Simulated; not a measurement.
# Co4B4, revPBE: a self-consistent calculation at fixed positions

Program: an electronic-structure code (development build), plane waves with its own PAW datasets. The cell is disordered. It was generated, and needn't be a real material.

## Input

Lengths are in Å, energies in eV and positions fractional. Keys for the starting density, mixing and convergence are left out.

```yaml
crystal:
  lattice:
    - [3.610089, -0.576054, 0.794449]
    - [-0.00359, 3.767471, 0.289975]
    - [-0.257738, 0.293606, 4.579811]
  atoms:
    - { symbol: Co, position: [0.285735, 0.381419, 0.433018] }
    - { symbol: Co, position: [0.731166, 0.038994, 0.403598] }
    - { symbol: Co, position: [0.679937, 0.407136, 0.016189] }
    - { symbol: Co, position: [0.274239, 0.910811, 0.20639] }
    - { symbol: B, position: [0.303861, 0.211945, 0.829914] }
    - { symbol: B, position: [0.988142, 0.839147, 0.948058] }
    - { symbol: B, position: [0.593542, 0.892831, 0.832581] }
    - { symbol: B, position: [0.079739, 0.871742, 0.607807] }
kpoints:
  mp_grid: { grid: [5, 5, 4], shift: [0.5, 0.5, 0.5] }
magnetization:
  spin_polarized: false
scf:
  occupations: { method: fermi_dirac }
  lower_state_search: "off"
hamiltonian:
  pseudopotentials: { kind: paw }
  xc: revpbe
basis:
  ecutwfc: 420
```

## Result

- Free energy: -21138.0179 eV per cell, -2642.2522 eV per atom (its zero depends on the PAW datasets)
- Energy extrapolated to zero smearing: -21137.9170 eV per cell
- Valence electrons: 80
- k-points at the start of the run: 50
- Spin: not polarised

Electrons near each atom are the smooth valence density's integral over a sphere (radii in Å: Co 1.39, B 1.15). The spheres may overlap, only waves up to 11 Å⁻¹ are summed, and the values aren't ionic charges.

| Atom | Electrons |
|---|---|
| Co 1 | 17.89 |
| Co 2 | 18.08 |
| Co 3 | 18.00 |
| Co 4 | 18.95 |
| B 5 | 3.78 |
| B 6 | 4.30 |
| B 7 | 3.58 |
| B 8 | 3.87 |

Long-wave Fourier components of the smooth valence density, as the integral over the cell of the density times exp(-iG·r), in electrons:

| h k l | d, Å | Re | Im |
|---|---|---|---|
| 0 0 1 | 4.485 | -4.50 | -24.3 |
| 0 1 0 | 3.692 | 7.50 | -10.8 |
| 1 0 0 | 3.651 | -11.3 | -2.34 |
| 0 1 1 | 3.111 | -8.77 | -4.92 |
| 1 0 1 | 3.102 | -10.6 | 13.6 |
| 1 -1 0 | 2.836 | -2.07 | -4.97 |
| 0 1 -1 | 2.645 | -8.11 | 14.9 |
| 1 0 -1 | 2.621 | 5.13 | 4.58 |
| 1 1 0 | 2.408 | 9.26 | 5.87 |
| 1 -1 1 | 2.404 | -8.31 | -20.8 |
| 1 -1 -1 | 2.390 | -7.74 | -33.6 |
| 1 1 1 | 2.347 | 12.4 | -29.7 |
| 0 0 2 | 2.242 | 12.1 | 11.0 |
| 1 0 2 | 2.075 | -9.23 | 12.4 |

This state isn't known to be the ground state. Spin polarisation was switched off, and a magnetic state may lie much lower.
